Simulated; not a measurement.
# Nb2S2C, r2SCAN: a self-consistent calculation at fixed positions

Program: an electronic-structure code (development build), plane waves with its own PAW datasets. The cell is strained, with displaced atoms. It was generated, and needn't be a real material.

## Input

Lengths are in Å, energies in eV and positions fractional. Keys for the starting density, mixing and convergence are left out.

```yaml
crystal:
  lattice:
    - [1.660349, 2.872666, -0.006389]
    - [-1.659452, 2.872148, 0.00332]
    - [-0.025472, -1.919532, 8.684123]
  atoms:
    - { symbol: Nb, position: [0.367763, 0.356266, 0.131519] }
    - { symbol: Nb, position: [0.61039, 0.641667, 0.876126] }
    - { symbol: S, position: [0.216815, 0.227714, 0.686034] }
    - { symbol: S, position: [0.778812, 0.755882, 0.311474] }
    - { symbol: C, position: [0.996789, 0.968214, 0.00219] }
kpoints:
  mp_grid: { grid: [6, 6, 2], shift: [0.5, 0.0, 0.0] }
magnetization:
  spin_polarized: false
scf:
  occupations: { method: fermi_dirac, width: 0.0749 }
  lower_state_search: "off"
hamiltonian:
  pseudopotentials: { kind: paw }
  xc: r2scan
basis:
  ecutwfc: 500
```

## Result

- Free energy: -11195.4284 eV per cell, -2239.0857 eV per atom (its zero depends on the PAW datasets)
- Energy extrapolated to zero smearing: -11195.4124 eV per cell
- Valence electrons: 42
- k-points at the start of the run: 36
- Spin: not polarised

Electrons near each atom are the smooth valence density's integral over a sphere (radii in Å: Nb 1.40, S 1.32, C 1.06). The spheres may overlap, only waves up to 11 Å⁻¹ are summed, and the values aren't ionic charges.

| Atom | Electrons |
|---|---|
| Nb 1 | 11.65 |
| Nb 2 | 11.62 |
| S 3 | 5.37 |
| S 4 | 5.46 |
| C 5 | 4.08 |

Long-wave Fourier components of the smooth valence density, as the integral over the cell of the density times exp(-iG·r), in electrons:

| h k l | d, Å | Re | Im |
|---|---|---|---|
| 0 0 1 | 8.683 | 16.0 | -0.48 |
| 0 0 2 | 4.341 | -3.12 | -0.15 |
| 0 0 3 | 2.894 | -2.72 | 0.70 |
| 0 1 0 | 2.858 | -5.29 | 0.45 |
| 1 0 0 | 2.856 | -5.99 | -0.57 |
| 1 1 -1 | 2.855 | -7.14 | -0.42 |
| 1 0 -1 | 2.811 | -2.42 | 0.04 |
| 1 1 0 | 2.804 | -3.41 | 0.13 |
| 0 1 -1 | 2.804 | -0.64 | 0.32 |
| 0 1 1 | 2.634 | -5.79 | 0.82 |
| 1 1 -2 | 2.629 | -5.73 | -0.70 |
| 1 0 1 | 2.624 | -5.98 | -0.44 |
| 1 0 -2 | 2.523 | 11.6 | 0.98 |
| 1 1 1 | 2.514 | 11.1 | 0.93 |

This state isn't known to be the ground state.
